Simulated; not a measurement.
# NbIn3Pd6Y2, r2SCAN: a self-consistent calculation at fixed positions

Program: an electronic-structure code (development build), plane waves with its own PAW datasets. The cell is a stack of two films. It was generated, and needn't be a real material.

## Input

Lengths are in Å, energies in eV and positions fractional. Keys for the starting density, mixing and convergence are left out.

```yaml
crystal:
  lattice:
    - [4.391357, 0.00314, -0.003875]
    - [-0.00314, -4.410311, -0.002391]
    - [-0.011779, 0.007266, 13.370154]
  atoms:
    - { symbol: Nb, position: [0.364942, 0.467206, 0.089591] }
    - { symbol: In, position: [0.82557, 0.007174, 0.108175] }
    - { symbol: In, position: [0.869431, 0.494081, 0.30378] }
    - { symbol: In, position: [0.301242, 0.961288, 0.292508] }
    - { symbol: Pd, position: [0.131351, 0.806453, 0.622429] }
    - { symbol: Pd, position: [0.167211, 0.795038, 0.89091] }
    - { symbol: Pd, position: [0.579983, 0.33034, 0.617241] }
    - { symbol: Pd, position: [0.623809, 0.285481, 0.901474] }
    - { symbol: Pd, position: [0.183654, 0.35662, 0.463385] }
    - { symbol: Pd, position: [0.14408, 0.336292, 0.744655] }
    - { symbol: "Y", position: [0.63881, 0.865713, 0.470369] }
    - { symbol: "Y", position: [0.674045, 0.844373, 0.75799] }
kpoints:
  mp_grid: { grid: [4, 4, 2], shift: [0.0, 0.0, 0.5] }
magnetization:
  spin_polarized: false
scf:
  occupations: { method: fermi_dirac }
  lower_state_search: "off"
hamiltonian:
  pseudopotentials: { kind: paw }
  xc: r2scan
basis:
  ecutwfc: 500
```

## Result

- Free energy: -71035.4929 eV per cell, -5919.6244 eV per atom (its zero depends on the PAW datasets)
- Energy extrapolated to zero smearing: -71035.3795 eV per cell
- Valence electrons: 182
- k-points at the start of the run: 16
- Spin: not polarised

Electrons near each atom are the smooth valence density's integral over a sphere (radii in Å: Nb 1.40, In 1.40, Pd 1.40, Y 1.40). The spheres may overlap, only waves up to 11 Å⁻¹ are summed, and the values aren't ionic charges.

| Atom | Electrons |
|---|---|
| Nb 1 | 10.89 |
| In 2 | 11.43 |
| In 3 | 11.54 |
| In 4 | 11.53 |
| Pd 5 | 17.34 |
| Pd 6 | 17.16 |
| Pd 7 | 17.36 |
| Pd 8 | 17.16 |
| Pd 9 | 17.32 |
| Pd 10 | 17.33 |
| Y 11 | 8.89 |
| Y 12 | 8.97 |

Long-wave Fourier components of the smooth valence density, as its integral over the cell times exp(-iG·r), in electrons:

| h k l | d, Å | Re | Im |
|---|---|---|---|
| 0 0 1 | 13.370 | -12.3 | 28.9 |
| 0 0 2 | 6.685 | -3.04 | 1.05 |
| 0 0 3 | 4.457 | 0.25 | 8.42 |
| 0 1 0 | 4.410 | -8.25 | -12.0 |
| 1 0 0 | 4.391 | 2.70 | -19.1 |
| 0 1 -1 | 4.190 | 3.39 | 6.91 |
| 0 1 1 | 4.187 | 11.2 | -1.04 |
| 1 0 -1 | 4.174 | -12.3 | 10.8 |
| 1 0 1 | 4.170 | 2.21 | 9.36 |
| 0 1 -2 | 3.683 | -2.36 | -2.35 |
| 0 1 2 | 3.679 | -3.48 | -5.02 |
| 1 0 -2 | 3.673 | -14.7 | -2.63 |
| 1 0 2 | 3.667 | -6.69 | 4.07 |
| 0 0 4 | 3.342 | -23.0 | -0.55 |

This state isn't known to be the ground state.
